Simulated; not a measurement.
# Pb2Ti2O6, PBE: a self-consistent calculation at fixed positions

Program: an electronic-structure code (development build), plane waves with its own PAW datasets. The cell matches entry 9011193 of the Crystallography Open Database, at 1.029 times its volume per atom.

## Input

Lengths are in Å, energies in eV and positions fractional. Keys for the starting density, mixing and convergence are left out.

```yaml
crystal:
  lattice:
    - [4.00829296, 4.00829296, 0.0]
    - [4.00829296, -4.00829296, 0.0]
    - [0.0, 0.0, 4.00829296]
  atoms:
    - { symbol: Pb, position: [0.0, 0.0, 0.0] }
    - { symbol: Pb, position: [0.5, 0.5, 0.0] }
    - { symbol: Ti, position: [0.0, 0.5, 0.5] }
    - { symbol: Ti, position: [0.5, 0.0, 0.5] }
    - { symbol: O, position: [0.0, 0.5, 0.0] }
    - { symbol: O, position: [0.5, 0.0, 0.0] }
    - { symbol: O, position: [0.25, 0.25, 0.5] }
    - { symbol: O, position: [0.75, 0.75, 0.5] }
    - { symbol: O, position: [0.25, 0.75, 0.5] }
    - { symbol: O, position: [0.75, 0.25, 0.5] }
kpoints:
  mp_grid: { grid: [3, 3, 5], shift: [0.0, 0.0, 0.5] }
magnetization:
  spin_polarized: false
scf:
  occupations: { method: gaussian, width: 0.0719 }
hamiltonian:
  pseudopotentials: { kind: paw }
  xc: pbe
basis:
  ecutwfc: 420
```

## Result

- Free energy: -32224.6120 eV per cell, -3222.4612 eV per atom (its zero depends on the PAW datasets)
- Energy extrapolated to zero smearing: -32224.6120 eV per cell
- Valence electrons: 88
- k-points at the start of the run: 9
- Spin: not polarised

Electrons near each atom are the smooth valence density's integral over a sphere (radii in Å: Pb 1.40, Ti 1.40, O 0.95). The spheres may overlap, only waves up to 11 Å⁻¹ are summed, and the values aren't ionic charges.

| Atom | Electrons |
|---|---|
| Pb 1 | 11.75 |
| Pb 2 | 11.75 |
| Ti 3 | 11.61 |
| Ti 4 | 11.61 |
| O 5 | 5.66 |
| O 6 | 5.66 |
| O 7 | 5.66 |
| O 8 | 5.66 |
| O 9 | 5.66 |
| O 10 | 5.66 |

Long-wave Fourier components of the smooth valence density, as its integral over the cell times exp(-iG·r), in electrons:

| h k l | d, Å | Re | Im |
|---|---|---|---|
| 0 0 1 | 4.008 | -8.72 | 0.00 |
| 1 1 0 | 4.008 | -8.72 | 0.00 |
| 1 -1 0 | 4.008 | -8.72 | 0.00 |
| 0 2 0 | 2.834 | 19.0 | 0.00 |
| 1 1 1 | 2.834 | 19.0 | 0.00 |
| 1 1 -1 | 2.834 | 19.0 | 0.00 |
| 1 -1 1 | 2.834 | 19.0 | 0.00 |
| 1 -1 -1 | 2.834 | 19.0 | 0.00 |
| 2 0 0 | 2.834 | 19.0 | 0.00 |
| 0 2 1 | 2.314 | 21.3 | 0.00 |
| 0 2 -1 | 2.314 | 21.3 | 0.00 |
| 2 0 1 | 2.314 | 21.3 | 0.00 |
| 2 0 -1 | 2.314 | 21.3 | 0.00 |
| 0 0 2 | 2.004 | 36.4 | 0.00 |

This state isn't known to be the ground state.
